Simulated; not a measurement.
# La2HgFO2, a composed functional: a self-consistent calculation at fixed positions

Program: an electronic-structure code (development build), plane waves with its own PAW datasets. The cell is a crystal's, with a point defect. It was generated, and needn't be a real material.

## Input

Lengths are in Å, energies in eV and positions fractional. Keys for the starting density, mixing and convergence are left out.

```yaml
crystal:
  lattice:
    - [4.397843, 0.013541, -0.142577]
    - [0.013541, 4.26946, -0.06044]
    - [-0.203479, -0.086257, 5.977819]
  atoms:
    - { symbol: La, position: [0.505862, 0.00602, 0.77866] }
    - { symbol: La, position: [0.024528, 0.493926, 0.211055] }
    - { symbol: Hg, position: [0.029209, 0.9748, 0.485623] }
    - { symbol: F, position: [0.491245, 0.491028, 0.507662] }
    - { symbol: O, position: [0.939225, 0.967024, 0.995771] }
    - { symbol: O, position: [0.49845, 0.540962, 0.03002] }
kpoints:
  mp_grid: { grid: [4, 4, 3], shift: [0.5, 0.5, 0.0] }
magnetization:
  spin_polarized: false
scf:
  occupations: { method: fermi_dirac }
  lower_state_search: "off"
hamiltonian:
  pseudopotentials: { kind: paw }
  xc:
    exchange: { pbe: { weight: 1.0, kappa: 0.862, mu: 0.2277 } }
    correlation: pbe
basis:
  ecutwfc: 420
```

## Result

- Free energy: -28298.7634 eV per cell, -4716.4606 eV per atom (its zero depends on the PAW datasets)
- Energy extrapolated to zero smearing: -28298.6913 eV per cell
- Valence electrons: 61
- k-points at the start of the run: 24
- Spin: not polarised

Electrons near each atom are the smooth valence density's integral over a sphere (radii in Å: La 1.40, Hg 1.40, F 0.96, O 0.95). The spheres may overlap, only waves up to 11 Å⁻¹ are summed, and the values aren't ionic charges.

| Atom | Electrons |
|---|---|
| La 1 | 8.33 |
| La 2 | 8.37 |
| Hg 3 | 18.95 |
| F 4 | 6.68 |
| O 5 | 5.63 |
| O 6 | 5.61 |

Long-wave Fourier components of the smooth valence density, as its integral over the cell times exp(-iG·r), in electrons:

| h k l | d, Å | Re | Im |
|---|---|---|---|
| 0 0 1 | 5.966 | -9.28 | -2.11 |
| 1 0 0 | 4.390 | 8.76 | -2.06 |
| 0 1 0 | 4.268 | 9.20 | 4.12 |
| 1 0 -1 | 3.654 | -6.81 | 15.6 |
| 0 1 -1 | 3.519 | -8.59 | -9.22 |
| 1 0 1 | 3.429 | -8.92 | -5.60 |
| 0 1 1 | 3.426 | -7.55 | 9.55 |
| 1 1 0 | 3.068 | 18.3 | 2.52 |
| 1 -1 0 | 3.053 | 18.3 | -1.46 |
| 0 0 2 | 2.983 | 19.2 | -0.21 |
| 1 1 -1 | 2.805 | -10.5 | 2.80 |
| 1 -1 -1 | 2.747 | -9.73 | 7.40 |
| 1 -1 1 | 2.690 | -8.54 | 4.36 |
| 1 1 1 | 2.657 | -10.3 | -0.30 |

This state isn't known to be the ground state.
